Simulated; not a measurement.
# Tb3In3Rh3, PBE: a self-consistent calculation at fixed positions

Program: an electronic-structure code (development build), plane waves with its own PAW datasets. The cell is strained, with displaced atoms. It was generated, and needn't be a real material.

## Input

Lengths are in Å, energies in eV and positions fractional. Keys for the starting density, mixing and convergence are left out.

```yaml
crystal:
  lattice:
    - [3.678247, 6.475907, 0.115586]
    - [-3.622375, 6.44365, 0.007968]
    - [0.056168, 0.037231, 3.875328]
  atoms:
    - { symbol: Tb, position: [0.624224, 0.402436, 0.477595] }
    - { symbol: Tb, position: [0.410167, 0.992534, 0.497516] }
    - { symbol: Tb, position: [0.997457, 0.572752, 0.504684] }
    - { symbol: In, position: [0.244833, 0.730027, 0.025103] }
    - { symbol: In, position: [0.736413, 0.986975, 0.035345] }
    - { symbol: In, position: [0.994624, 0.238082, 0.967066] }
    - { symbol: Rh, position: [0.985841, 0.979201, 0.502826] }
    - { symbol: Rh, position: [0.328279, 0.326868, 0.025959] }
    - { symbol: Rh, position: [0.701794, 0.669248, 0.960188] }
kpoints:
  mp_grid: { grid: [3, 3, 5], shift: [0.0, 0.0, 0.0] }
magnetization:
  spin_polarized: false
scf:
  occupations: { method: fermi_dirac }
  lower_state_search: "off"
hamiltonian:
  pseudopotentials: { kind: paw }
  xc: pbe
basis:
  ecutwfc: 420
```

## Result

- Free energy: -65823.3819 eV per cell, -7313.7091 eV per atom (its zero depends on the PAW datasets)
- Energy extrapolated to zero smearing: -65822.1784 eV per cell
- Valence electrons: 147
- k-points at the start of the run: 23
- Spin: not polarised

Electrons near each atom are the smooth valence density's integral over a sphere (radii in Å: Tb 1.40, In 1.40, Rh 1.40). The spheres may overlap, only waves up to 11 Å⁻¹ are summed, and the values aren't ionic charges.

| Atom | Electrons |
|---|---|
| Tb 1 | 16.94 |
| Tb 2 | 16.95 |
| Tb 3 | 17.09 |
| In 4 | 11.65 |
| In 5 | 11.81 |
| In 6 | 11.71 |
| Rh 7 | 16.46 |
| Rh 8 | 16.29 |
| Rh 9 | 16.46 |

Long-wave Fourier components of the smooth valence density, as the integral over the cell of the density times exp(-iG·r), in electrons:

| h k l | d, Å | Re | Im |
|---|---|---|---|
| 1 1 0 | 6.459 | -6.02 | 1.39 |
| 1 0 0 | 6.377 | 4.90 | 5.90 |
| 0 1 0 | 6.332 | -0.62 | 1.22 |
| 0 0 1 | 3.874 | -1.97 | -2.01 |
| 2 1 0 | 3.722 | 15.0 | 8.61 |
| 1 2 0 | 3.695 | 8.44 | -6.38 |
| 1 -1 0 | 3.649 | 7.39 | -10.4 |
| 1 0 1 | 3.363 | -8.91 | 1.37 |
| 1 1 1 | 3.350 | -1.99 | 0.44 |
| 0 1 -1 | 3.328 | -3.68 | 0.81 |
| 1 1 -1 | 3.295 | -15.4 | 7.26 |
| 0 1 1 | 3.281 | -8.18 | -1.05 |
| 1 0 -1 | 3.261 | -3.06 | -6.22 |
| 2 2 0 | 3.229 | 21.4 | 1.77 |

This state isn't known to be the ground state. Spin polarisation was switched off, and a magnetic state may lie much lower.
